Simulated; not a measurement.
# F12Cr2Cs4, PBE: a self-consistent calculation at fixed positions

Program: an electronic-structure code (development build), plane waves with its own PAW datasets. The cell is strained, with displaced atoms. It was generated, and needn't be a real material.

## Input

Lengths are in Å, energies in eV and positions fractional. Keys for the starting density, mixing and convergence are left out.

```yaml
crystal:
  lattice:
    - [-4.367326, 0.05942, 4.448044]
    - [4.428813, 0.001291, 4.509531]
    - [-0.058129, 8.769246, 0.060711]
  atoms:
    - { symbol: F, position: [0.319902, 0.691911, 0.500013] }
    - { symbol: F, position: [0.812982, 0.199016, 0.996327] }
    - { symbol: F, position: [0.008016, 0.012163, 0.176379] }
    - { symbol: F, position: [0.502573, 0.504445, 0.691626] }
    - { symbol: F, position: [0.189926, 0.811814, 0.000478] }
    - { symbol: F, position: [0.682946, 0.306187, 0.501163] }
    - { symbol: F, position: [0.995335, 0.020451, 0.805058] }
    - { symbol: F, position: [0.508497, 0.494516, 0.300797] }
    - { symbol: F, position: [0.198349, 0.192167, 0.99785] }
    - { symbol: F, position: [0.683951, 0.694255, 0.502818] }
    - { symbol: F, position: [0.314706, 0.315336, 0.504558] }
    - { symbol: F, position: [0.807557, 0.805085, 0.008698] }
    - { symbol: Cr, position: [0.00402, 0.99328, 0.99761] }
    - { symbol: Cr, position: [0.500295, 0.49626, 0.501534] }
    - { symbol: Cs, position: [0.994425, 0.4913, 0.250366] }
    - { symbol: Cs, position: [0.501197, 0.990769, 0.76168] }
    - { symbol: Cs, position: [0.988977, 0.510318, 0.742688] }
    - { symbol: Cs, position: [0.501987, 0.993124, 0.250335] }
kpoints:
  mp_grid: { grid: [3, 3, 2], shift: [0.5, 0.0, 0.0] }
magnetization:
  spin_polarized: false
scf:
  occupations: { method: fermi_dirac }
  lower_state_search: "off"
hamiltonian:
  pseudopotentials: { kind: paw }
  xc: pbe
basis:
  ecutwfc: 420
```

## Result

- Free energy: -39148.2786 eV per cell, -2174.9044 eV per atom (its zero depends on the PAW datasets)
- Energy extrapolated to zero smearing: -39147.9085 eV per cell
- Valence electrons: 148
- k-points at the start of the run: 10
- Spin: not polarised

Electrons near each atom are the smooth valence density's integral over a sphere (radii in Å: F 0.96, Cr 1.40, Cs 1.40). The spheres may overlap, only waves up to 11 Å⁻¹ are summed, and the values aren't ionic charges.

| Atom | Electrons |
|---|---|
| F 1 | 6.84 |
| F 2 | 6.78 |
| F 3 | 6.92 |
| F 4 | 6.83 |
| F 5 | 6.87 |
| F 6 | 6.85 |
| F 7 | 6.80 |
| F 8 | 6.77 |
| F 9 | 6.78 |
| F 10 | 6.81 |
| F 11 | 6.85 |
| F 12 | 6.79 |
| Cr 13 | 18.46 |
| Cr 14 | 18.52 |
| Cs 15 | 6.70 |
| Cs 16 | 6.70 |
| Cs 17 | 6.70 |
| Cs 18 | 6.70 |

Long-wave Fourier components of the smooth valence density, as its integral over the cell times exp(-iG·r), in electrons:

| h k l | d, Å | Re | Im |
|---|---|---|---|
| 0 0 1 | 8.768 | 0.99 | 0.74 |
| 0 1 0 | 6.320 | -0.50 | -0.49 |
| 1 0 0 | 6.232 | -1.48 | 0.81 |
| 0 1 1 | 5.127 | 51.8 | 0.22 |
| 0 1 -1 | 5.126 | 52.1 | -0.42 |
| 1 0 1 | 5.126 | 51.9 | -0.36 |
| 1 0 -1 | 5.034 | 51.9 | -1.06 |
| 1 1 0 | 4.478 | 33.2 | -2.60 |
| 1 -1 0 | 4.397 | 33.7 | -0.30 |
| 0 0 2 | 4.384 | 33.6 | -1.96 |
| 1 1 1 | 4.011 | -0.29 | -0.47 |
| 1 1 -1 | 3.966 | -0.16 | -1.73 |
| 1 -1 1 | 3.952 | -0.60 | -0.59 |
| 1 -1 -1 | 3.910 | 0.92 | -1.32 |

This state isn't known to be the ground state.
